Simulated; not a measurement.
# O6Ti2B2, r2SCAN: a self-consistent calculation at fixed positions

Program: an electronic-structure code (development build), plane waves with its own PAW datasets. The cell is a slab in vacuum. It was generated, and needn't be a real material.

## Input

Lengths are in Å, energies in eV and positions fractional. Keys for the starting density, mixing and convergence are left out.

```yaml
crystal:
  lattice:
    - [8.173603, 0.0, 0.0]
    - [1.37457, -5.556406, 0.0]
    - [0.0, 0.0, 18.8046333]
  atoms:
    - { symbol: O, position: [0.821959, 0.568594, 0.54484728] }
    - { symbol: O, position: [0.902761, 0.748551, 0.45340758] }
    - { symbol: O, position: [0.085774, 0.587927, 0.54798374] }
    - { symbol: O, position: [0.344329, 0.088799, 0.53152512] }
    - { symbol: O, position: [0.68963, 0.11694, 0.52725133] }
    - { symbol: O, position: [0.059238, 0.075, 0.53094288] }
    - { symbol: Ti, position: [0.581473, 0.837843, 0.54069409], spin: 1.0 }
    - { symbol: Ti, position: [0.319121, 0.417589, 0.48518269], spin: 1.0 }
    - { symbol: B, position: [0.949774, 0.630576, 0.51104829] }
    - { symbol: B, position: [0.682295, 0.209851, 0.45201626] }
kpoints:
  mp_grid: { grid: [3, 3, 1], shift: [0.5, 0.0, 0.0] }
magnetization:
  spin_polarized: true
scf:
  occupations: { method: fermi_dirac }
hamiltonian:
  pseudopotentials: { kind: paw }
  xc: r2scan
efield:
  axis: 3
  dipole_correction: true
basis:
  ecutwfc: 500
```

## Result

- Free energy: -8722.9116 eV per cell, -872.2912 eV per atom (its zero depends on the PAW datasets)
- Energy extrapolated to zero smearing: -8722.9037 eV per cell
- Valence electrons: 66
- k-points at the start of the run: 5
- Spin: collinear
- Total spin moment of the cell: about 0.0 μB

Electrons near each atom are the smooth valence density's integral over a sphere (radii in Å: O 0.95, Ti 1.40, B 1.15). The spheres may overlap, only waves up to 11 Å⁻¹ are summed, and the values aren't ionic charges. The spin moments are the program's own, from other spheres that don't overlap.

| Atom | Electrons | Spin moment, μB |
|---|---|---|
| O 1 | 5.78 | -0.23 |
| O 2 | 5.74 | -0.37 |
| O 3 | 5.84 | -0.15 |
| O 4 | 5.54 | -0.20 |
| O 5 | 5.67 | -0.02 |
| O 6 | 5.07 | -1.73 |
| Ti 7 | 10.56 | 0.80 |
| Ti 8 | 10.45 | 1.03 |
| B 9 | 6.35 | 0.01 |
| B 10 | 2.57 | 0.01 |

Long-wave Fourier components of the smooth valence density, as its integral over the cell times exp(-iG·r), in electrons:

| h k l | d, Å | Re | Im |
|---|---|---|---|
| 0 0 1 | 18.805 | -63.5 | 6.31 |
| 0 0 2 | 9.402 | 56.4 | -12.0 |
| 1 0 0 | 7.934 | 0.06 | 2.82 |
| 1 0 1 | 7.310 | -0.42 | -2.83 |
| 1 0 -1 | 7.310 | 0.65 | -1.90 |
| 0 0 3 | 6.268 | -46.0 | 16.4 |
| 1 0 2 | 6.064 | 0.53 | 2.02 |
| 1 0 -2 | 6.064 | -1.76 | 0.18 |
| 0 1 0 | 5.556 | -0.38 | 4.39 |
| 0 1 1 | 5.329 | -1.09 | -2.41 |
| 0 1 -1 | 5.329 | 1.73 | -5.44 |
| 1 1 0 | 5.172 | -18.9 | 12.0 |
| 1 1 1 | 4.987 | 21.6 | -15.3 |
| 1 1 -1 | 4.987 | 14.7 | -8.08 |

This state isn't known to be the ground state.
